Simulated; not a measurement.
# Cs2Mn4O4, PBE +U: a self-consistent calculation at fixed positions

Program: an electronic-structure code (development build), plane waves with its own PAW datasets. The cell is a known structure type with other elements put in, at an estimated volume. It was generated, and needn't be a real material.

## Input

Lengths are in Å, energies in eV and positions fractional. Keys for the starting density, mixing and convergence are left out.

```yaml
crystal:
  lattice:
    - [0.0, 6.52414766, 0.0]
    - [5.95603341, 0.0, 0.0]
    - [2.9780167, 3.26207333, -4.83166417]
  atoms:
    - { symbol: Cs, position: [0.359, 0.109, 0.782] }
    - { symbol: Cs, position: [0.641, 0.891, 0.218] }
    - { symbol: Mn, position: [0.5, 0.5, 0.0] }
    - { symbol: Mn, position: [0.0, 0.5, 0.0] }
    - { symbol: O, position: [0.834, 0.298, 0.404] }
    - { symbol: O, position: [0.262, 0.298, 0.404] }
    - { symbol: O, position: [0.166, 0.702, 0.596] }
    - { symbol: O, position: [0.738, 0.702, 0.596] }
    - { symbol: Mn, position: [0.0, 0.0, 0.5] }
    - { symbol: Mn, position: [0.0, 0.5, 0.5] }
kpoints:
  mp_grid: { grid: [4, 4, 4], shift: [0.0, 0.0, 0.5] }
magnetization:
  spin_polarized: true
scf:
  occupations: { method: fermi_dirac, width: 0.017 }
hamiltonian:
  pseudopotentials: { kind: paw }
  xc: pbe
  hubbard:
    projectors: all-electron-ortho-atomic
    sites: [{ species: Mn, l: d, u: 3.89, j: 0.93 }]
total_charge: -1
basis:
  ecutwfc: 420
```

## Result

- Free energy: -29192.4522 eV per cell, -2919.2452 eV per atom (its zero depends on the PAW datasets)
- Energy extrapolated to zero smearing: -29192.4515 eV per cell
- Valence electrons: 103
- k-points at the start of the run: 32 (the crystal's symmetry wasn't imposed)
- Spin: collinear
- Total spin moment of the cell: about 0.8 μB

Electrons near each atom are the smooth valence density's integral over a sphere (radii in Å: Cs 1.40, Mn 1.40, O 0.95). The spheres may overlap, only waves up to 11 Å⁻¹ are summed, and the values aren't ionic charges. The spin moments are the program's own, from other spheres that don't overlap.

| Atom | Electrons | Spin moment, μB |
|---|---|---|
| Cs 1 | 6.79 | 0.00 |
| Cs 2 | 6.79 | 0.00 |
| Mn 3 | 14.37 | -3.40 |
| Mn 4 | 14.37 | -3.40 |
| O 5 | 5.69 | 0.03 |
| O 6 | 5.69 | 0.03 |
| O 7 | 5.69 | 0.03 |
| O 8 | 5.69 | 0.03 |
| Mn 9 | 14.36 | 3.82 |
| Mn 10 | 14.36 | 3.82 |

Long-wave Fourier components of the smooth valence density, as its integral over the cell times exp(-iG·r), in electrons:

| h k l | d, Å | Re | Im |
|---|---|---|---|
| 1 0 0 | 5.407 | 23.1 | 0.00 |
| 1 0 1 | 5.407 | -23.1 | 0.00 |
| 0 1 0 | 5.070 | -23.2 | 0.00 |
| 0 1 1 | 5.070 | -23.2 | 0.00 |
| 0 0 1 | 4.832 | -15.8 | 0.00 |
| 2 0 1 | 3.262 | 10.0 | 0.00 |
| 1 1 0 | 3.253 | -9.19 | 0.00 |
| 1 -1 -1 | 3.253 | -9.18 | 0.00 |
| 1 -1 1 | 3.253 | 9.19 | 0.00 |
| 1 1 2 | 3.253 | 9.18 | 0.00 |
| 0 2 1 | 2.978 | 23.9 | 0.00 |
| 1 0 -1 | 2.888 | -27.5 | 0.00 |
| 1 0 2 | 2.888 | 27.5 | 0.00 |
| 0 1 -1 | 2.833 | -8.71 | 0.00 |

This state isn't known to be the ground state.
